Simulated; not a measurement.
# SeI, PBE: a self-consistent calculation at fixed positions

Program: an electronic-structure code (development build), plane waves with its own PAW datasets. The system is an isolated atom, molecule or cluster in a periodic box.

## Input

Lengths are in Å, energies in eV and positions fractional. Keys for the starting density, mixing and convergence are left out.

```yaml
crystal:
  lattice:
    - [13.718637, 0.0, 0.0]
    - [0.0, 11.874722, 0.0]
    - [0.0, 0.0, 10.339365]
  atoms:
    - { symbol: Se, position: [0.762967, 0.983695, 0.274106] }
    - { symbol: I, position: [0.58345, 0.850972, 0.179461] }
kpoints:
  mp_grid: { grid: [1, 1, 1], shift: [0.0, 0.0, 0.0] }
magnetization:
  spin_polarized: false
scf:
  occupations: { method: fermi_dirac, width: 0.1112 }
  lower_state_search: "off"
hamiltonian:
  pseudopotentials: { kind: paw }
  xc: pbe
basis:
  ecutwfc: 420
```

## Result

- Free energy: -12979.5652 eV per cell, -6489.7826 eV per atom (its zero depends on the PAW datasets)
- Energy extrapolated to zero smearing: -12979.4368 eV per cell
- Valence electrons: 33
- k-points at the start of the run: 1
- Spin: not polarised

Electrons near each atom are the smooth valence density's integral over a sphere (radii in Å: Se 1.40, I 1.40). The spheres may overlap, only waves up to 11 Å⁻¹ are summed, and the values aren't ionic charges.

| Atom | Electrons |
|---|---|
| Se 1 | 14.46 |
| I 2 | 14.88 |

Long-wave Fourier components of the smooth valence density, as its integral over the cell times exp(-iG·r), in electrons:

| h k l | d, Å | Re | Im |
|---|---|---|---|
| 1 0 0 | 13.719 | -13.0 | 23.9 |
| 0 1 0 | 11.875 | 25.1 | 14.7 |
| 0 0 1 | 10.339 | 4.59 | -29.7 |
| 1 1 0 | 8.978 | -14.9 | 8.88 |
| 1 -1 0 | 8.978 | 1.03 | 30.6 |
| 1 0 1 | 8.257 | 16.0 | 12.2 |
| 1 0 -1 | 8.257 | -27.8 | -9.91 |
| 0 1 1 | 7.798 | 14.5 | -17.9 |
| 0 1 -1 | 7.798 | -11.1 | 28.0 |
| 2 0 0 | 6.859 | -6.97 | -10.8 |
| 1 1 1 | 6.779 | 3.16 | 8.12 |
| 1 1 -1 | 6.779 | -14.8 | -17.6 |
| 1 -1 1 | 6.779 | 26.5 | 3.11 |
| 1 -1 -1 | 6.779 | -28.7 | 5.38 |

This state isn't known to be the ground state.
